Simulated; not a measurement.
# Al4Si4Na4, r2SCAN: a self-consistent calculation at fixed positions

Program: an electronic-structure code (development build), plane waves with its own PAW datasets. The cell is strained, with displaced atoms. It was generated, and needn't be a real material.

## Input

Lengths are in Å, energies in eV and positions fractional. Keys for the starting density, mixing and convergence are left out.

```yaml
crystal:
  lattice:
    - [8.260053, 0.025459, 0.000936]
    - [0.012729, 4.117735, -0.002711]
    - [0.000835, -0.004838, 7.356463]
  atoms:
    - { symbol: Al, position: [0.348412, 0.213204, 0.040398] }
    - { symbol: Al, position: [0.874027, 0.247827, 0.998657] }
    - { symbol: Al, position: [0.11475, 0.781603, 0.985638] }
    - { symbol: Al, position: [0.635724, 0.713964, 0.038486] }
    - { symbol: Si, position: [0.12029, 0.233701, 0.237313] }
    - { symbol: Si, position: [0.632849, 0.315479, 0.223673] }
    - { symbol: Si, position: [0.365798, 0.731152, 0.780873] }
    - { symbol: Si, position: [0.853402, 0.758052, 0.74596] }
    - { symbol: Na, position: [0.124064, 0.301051, 0.636213] }
    - { symbol: Na, position: [0.615528, 0.251507, 0.599195] }
    - { symbol: Na, position: [0.38152, 0.711374, 0.395658] }
    - { symbol: Na, position: [0.907186, 0.833068, 0.388108] }
kpoints:
  mp_grid: { grid: [2, 5, 3], shift: [0.5, 0.5, 0.0] }
magnetization:
  spin_polarized: false
scf:
  occupations: { method: gaussian, width: 0.0127 }
  lower_state_search: "off"
hamiltonian:
  pseudopotentials: { kind: paw }
  xc: r2scan
basis:
  ecutwfc: 500
```

## Result

- Free energy: -10671.4656 eV per cell, -889.2888 eV per atom (its zero depends on the PAW datasets)
- Energy extrapolated to zero smearing: -10671.4656 eV per cell
- Valence electrons: 64
- k-points at the start of the run: 15
- Spin: not polarised

Electrons near each atom are the smooth valence density's integral over a sphere (radii in Å: Al 1.40, Si 1.40, Na 1.40). The spheres may overlap, only waves up to 11 Å⁻¹ are summed, and the values aren't ionic charges.

| Atom | Electrons |
|---|---|
| Al 1 | 2.05 |
| Al 2 | 2.01 |
| Al 3 | 2.05 |
| Al 4 | 2.17 |
| Si 5 | 3.34 |
| Si 6 | 3.49 |
| Si 7 | 3.17 |
| Si 8 | 3.14 |
| Na 9 | 8.32 |
| Na 10 | 8.30 |
| Na 11 | 8.30 |
| Na 12 | 8.37 |

Long-wave Fourier components of the smooth valence density, as the integral over the cell of the density times exp(-iG·r), in electrons:

| h k l | d, Å | Re | Im |
|---|---|---|---|
| 1 0 0 | 8.260 | 1.04 | -1.08 |
| 0 0 1 | 7.356 | -14.9 | -0.15 |
| 1 0 1 | 5.494 | 1.32 | 0.41 |
| 1 0 -1 | 5.493 | -0.18 | -0.44 |
| 2 0 0 | 4.130 | 3.13 | -0.79 |
| 0 1 0 | 4.118 | -1.03 | -0.74 |
| 1 1 0 | 3.694 | 4.80 | 4.02 |
| 0 0 2 | 3.678 | 0.77 | -0.83 |
| 1 -1 0 | 3.676 | 2.69 | 3.44 |
| 2 0 1 | 3.602 | 7.60 | -2.45 |
| 2 0 -1 | 3.601 | -15.0 | 1.72 |
| 0 1 -1 | 3.595 | -10.5 | 2.44 |
| 0 1 1 | 3.591 | 10.9 | -2.64 |
| 1 0 2 | 3.360 | -1.59 | 2.53 |

This state isn't known to be the ground state.
